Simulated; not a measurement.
# SnHgK2Se4, LDA: a self-consistent calculation at fixed positions

Program: an electronic-structure code (development build), plane waves with its own PAW datasets. The cell is strained, with displaced atoms. It was generated, and needn't be a real material.

## Input

Lengths are in Å, energies in eV and positions fractional. Keys for the starting density, mixing and convergence are left out.

```yaml
crystal:
  lattice:
    - [-4.134432, 3.986147, 3.405846]
    - [4.126179, -3.966129, 3.373025]
    - [3.975546, 3.807243, -3.382606]
  atoms:
    - { symbol: Sn, position: [0.506397, 0.512889, 0.010772] }
    - { symbol: Hg, position: [0.000642, 0.986538, 0.993537] }
    - { symbol: K, position: [0.493495, 0.005877, 0.507948] }
    - { symbol: K, position: [0.006518, 0.509738, 0.505335] }
    - { symbol: Se, position: [0.568681, 0.558555, 0.656347] }
    - { symbol: Se, position: [0.430405, 0.084773, 0.998091] }
    - { symbol: Se, position: [0.902927, 0.905813, 0.344262] }
    - { symbol: Se, position: [0.110338, 0.442925, 0.001828] }
kpoints:
  mp_grid: { grid: [4, 4, 3], shift: [0.0, 0.0, 0.0] }
magnetization:
  spin_polarized: false
scf:
  occupations: { method: tetrahedron }
  lower_state_search: "off"
hamiltonian:
  pseudopotentials: { kind: paw }
  xc: lda
basis:
  ecutwfc: 420
```

## Result

- Free energy: -43933.0642 eV per cell, -5491.6330 eV per atom (its zero depends on the PAW datasets)
- Valence electrons: 116
- k-points at the start of the run: 26
- Spin: not polarised

Electrons near each atom are the smooth valence density's integral over a sphere (radii in Å: Sn 1.40, Hg 1.40, K 1.40, Se 1.40). The spheres may overlap, only waves up to 11 Å⁻¹ are summed, and the values aren't ionic charges.

| Atom | Electrons |
|---|---|
| Sn 1 | 12.48 |
| Hg 2 | 18.67 |
| K 3 | 7.83 |
| K 4 | 7.83 |
| Se 5 | 15.07 |
| Se 6 | 15.02 |
| Se 7 | 15.11 |
| Se 8 | 15.07 |

Long-wave Fourier components of the smooth valence density, as its integral over the cell times exp(-iG·r), in electrons:

| h k l | d, Å | Re | Im |
|---|---|---|---|
| 1 -1 0 | 5.729 | 27.5 | -1.81 |
| 0 0 1 | 5.504 | 26.6 | 0.57 |
| 1 0 -1 | 5.203 | 2.57 | -2.59 |
| 0 1 0 | 5.192 | 3.12 | 3.31 |
| 1 0 0 | 5.128 | 2.46 | -1.20 |
| 0 1 -1 | 5.099 | 2.99 | 1.62 |
| 1 -1 -1 | 4.048 | 8.52 | 1.14 |
| 1 -1 1 | 3.894 | 10.6 | -0.02 |
| 1 1 -1 | 3.389 | -12.3 | 0.23 |
| 2 -1 -1 | 3.222 | 7.83 | 28.6 |
| 1 -2 0 | 3.209 | 4.24 | -35.7 |
| 2 -1 0 | 3.164 | 7.50 | 33.8 |
| 1 -2 1 | 3.147 | 3.87 | -35.9 |
| 0 1 1 | 3.135 | 6.15 | -28.8 |

This state isn't known to be the ground state.
